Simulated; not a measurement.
# S2Cl8Zr4, r2SCAN: a self-consistent calculation at fixed positions

Program: an electronic-structure code (development build), plane waves with its own PAW datasets. The cell is a known structure type with other elements put in, at an estimated volume. It was generated, and needn't be a real material.

## Input

Lengths are in Å, energies in eV and positions fractional. Keys for the starting density, mixing and convergence are left out.

```yaml
crystal:
  lattice:
    - [0.0, 6.169457, 0.0]
    - [7.331796, -3.084729, 0.0]
    - [0.949554, 0.0, -6.70802]
  atoms:
    - { symbol: S, position: [0.9336, 0.0, 0.75] }
    - { symbol: S, position: [0.0664, 0.0, 0.25] }
    - { symbol: Cl, position: [0.30485, 0.8225, 0.9248] }
    - { symbol: Cl, position: [0.48235, 0.1775, 0.5752] }
    - { symbol: Cl, position: [0.69515, 0.1775, 0.0752] }
    - { symbol: Cl, position: [0.51765, 0.8225, 0.4248] }
    - { symbol: Cl, position: [0.13941, 0.44102, 0.6807] }
    - { symbol: Cl, position: [0.69839, 0.55898, 0.8193] }
    - { symbol: Cl, position: [0.86059, 0.55898, 0.3193] }
    - { symbol: Cl, position: [0.30161, 0.44102, 0.1807] }
    - { symbol: Zr, position: [0.31489, 0.21498, 0.92196] }
    - { symbol: Zr, position: [0.09991, 0.78502, 0.57804] }
    - { symbol: Zr, position: [0.68511, 0.78502, 0.07804] }
    - { symbol: Zr, position: [0.90009, 0.21498, 0.42196] }
kpoints:
  mp_grid: { grid: [3, 3, 3], shift: [0.0, 0.5, 0.5] }
magnetization:
  spin_polarized: false
scf:
  occupations: { method: fermi_dirac }
  lower_state_search: "off"
hamiltonian:
  pseudopotentials: { kind: paw }
  xc: r2scan
basis:
  ecutwfc: 500
```

## Result

- Free energy: -27284.2592 eV per cell, -1948.8757 eV per atom (its zero depends on the PAW datasets)
- Energy extrapolated to zero smearing: -27284.0647 eV per cell
- Valence electrons: 116
- k-points at the start of the run: 10
- Spin: not polarised

Electrons near each atom are the smooth valence density's integral over a sphere (radii in Å: S 1.32, Cl 1.28, Zr 1.40). The spheres may overlap, only waves up to 11 Å⁻¹ are summed, and the values aren't ionic charges.

| Atom | Electrons |
|---|---|
| S 1 | 5.44 |
| S 2 | 5.44 |
| Cl 3 | 6.27 |
| Cl 4 | 6.27 |
| Cl 5 | 6.27 |
| Cl 6 | 6.27 |
| Cl 7 | 6.27 |
| Cl 8 | 6.27 |
| Cl 9 | 6.27 |
| Cl 10 | 6.27 |
| Zr 11 | 9.77 |
| Zr 12 | 9.77 |
| Zr 13 | 9.77 |
| Zr 14 | 9.77 |

Long-wave Fourier components of the smooth valence density, as its integral over the cell times exp(-iG·r), in electrons:

| h k l | d, Å | Re | Im |
|---|---|---|---|
| 0 1 0 | 7.259 | 7.23 | 0.00 |
| 1 0 0 | 5.678 | 4.87 | 0.00 |
| 1 -1 0 | 5.678 | 4.87 | 0.00 |
| 1 0 1 | 4.456 | -4.07 | 0.00 |
| 1 -1 -1 | 4.456 | 4.07 | 0.00 |
| 1 0 -1 | 4.221 | -25.8 | 0.00 |
| 1 -1 1 | 4.221 | 25.8 | 0.00 |
| 1 1 0 | 3.808 | -3.57 | 0.00 |
| 1 -2 0 | 3.808 | -3.57 | 0.00 |
| 0 2 0 | 3.630 | -16.3 | 0.00 |
| 1 1 1 | 3.480 | -13.2 | 0.00 |
| 1 -2 -1 | 3.480 | 13.2 | 0.00 |
| 0 0 2 | 3.354 | 7.21 | 0.00 |
| 0 1 2 | 3.221 | 14.9 | 0.00 |

This state isn't known to be the ground state.
